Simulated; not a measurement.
# Na2Cr2Se4, r2SCAN +U: a self-consistent calculation at fixed positions

Program: an electronic-structure code (development build), plane waves with its own PAW datasets. The cell matches entry 9012111 of the Crystallography Open Database, at 1.008 times its volume per atom.

## Input

Lengths are in Å, energies in eV and positions fractional. Keys for the starting density, mixing and convergence are left out.

```yaml
crystal:
  lattice:
    - [1.871336, 3.241242, 0.0]
    - [-1.871336, 3.241242, 0.0]
    - [0.0, -4.321656, 13.635126]
  atoms:
    - { symbol: Na, position: [0.5, 0.5, 0.25] }
    - { symbol: Na, position: [0.5, 0.5, 0.75] }
    - { symbol: Cr, position: [0.0, 0.0, 0.0], spin: 3.0 }
    - { symbol: Cr, position: [0.0, 0.0, 0.5], spin: -3.0 }
    - { symbol: Se, position: [0.2656, 0.2656, 0.3984] }
    - { symbol: Se, position: [0.2656, 0.2656, 0.8984] }
    - { symbol: Se, position: [0.7344, 0.7344, 0.1016] }
    - { symbol: Se, position: [0.7344, 0.7344, 0.6016] }
kpoints:
  mp_grid: { grid: [6, 6, 2], shift: [0.0, 0.0, 0.0] }
magnetization:
  spin_polarized: true
scf:
  occupations: { method: fermi_dirac }
hamiltonian:
  pseudopotentials: { kind: paw }
  xc: r2scan
  hubbard:
    projectors: all-electron-ortho-atomic
    sites: [{ species: Cr, l: d, u_eff: 2.61 }]
    double_counting: amf
basis:
  ecutwfc: 500
```

## Result

- Free energy: -31665.2060 eV per cell, -3958.1507 eV per atom (its zero depends on the PAW datasets)
- Energy extrapolated to zero smearing: -31665.2059 eV per cell
- Valence electrons: 110
- k-points at the start of the run: 26
- Spin: collinear
- Total spin moment of the cell: about 0.0 μB

Electrons near each atom are the smooth valence density's integral over a sphere (radii in Å: Na 1.40, Cr 1.40, Se 1.40). The spheres may overlap, only waves up to 11 Å⁻¹ are summed, and the values aren't ionic charges. The spin moments are the program's own, from other spheres that don't overlap.

| Atom | Electrons | Spin moment, μB |
|---|---|---|
| Na 1 | 8.30 | 0.00 |
| Na 2 | 8.30 | 0.00 |
| Cr 3 | 13.13 | 2.54 |
| Cr 4 | 13.13 | -2.54 |
| Se 5 | 15.18 | -0.06 |
| Se 6 | 15.18 | 0.06 |
| Se 7 | 15.18 | 0.06 |
| Se 8 | 15.18 | -0.06 |

Long-wave Fourier components of the smooth valence density, as its integral over the cell times exp(-iG·r), in electrons:

| h k l | d, Å | Re | Im |
|---|---|---|---|
| 0 0 2 | 6.818 | 26.0 | 0.00 |
| 0 0 4 | 3.409 | -5.38 | 0.00 |
| 0 1 0 | 3.201 | 1.30 | 0.00 |
| 1 1 -2 | 3.201 | 1.30 | 0.00 |
| 1 0 0 | 3.201 | 1.30 | 0.00 |
| 0 1 -2 | 3.090 | -11.4 | 0.00 |
| 1 0 -2 | 3.090 | -11.4 | 0.00 |
| 1 1 0 | 3.090 | -11.4 | 0.00 |
| 0 1 2 | 2.738 | 68.2 | 0.00 |
| 1 1 -4 | 2.738 | 68.2 | 0.00 |
| 1 0 2 | 2.738 | 68.2 | 0.00 |
| 0 1 -4 | 2.540 | -14.0 | 0.00 |
| 1 0 -4 | 2.540 | -14.0 | 0.00 |
| 1 1 2 | 2.540 | -14.0 | 0.00 |

This state isn't known to be the ground state.
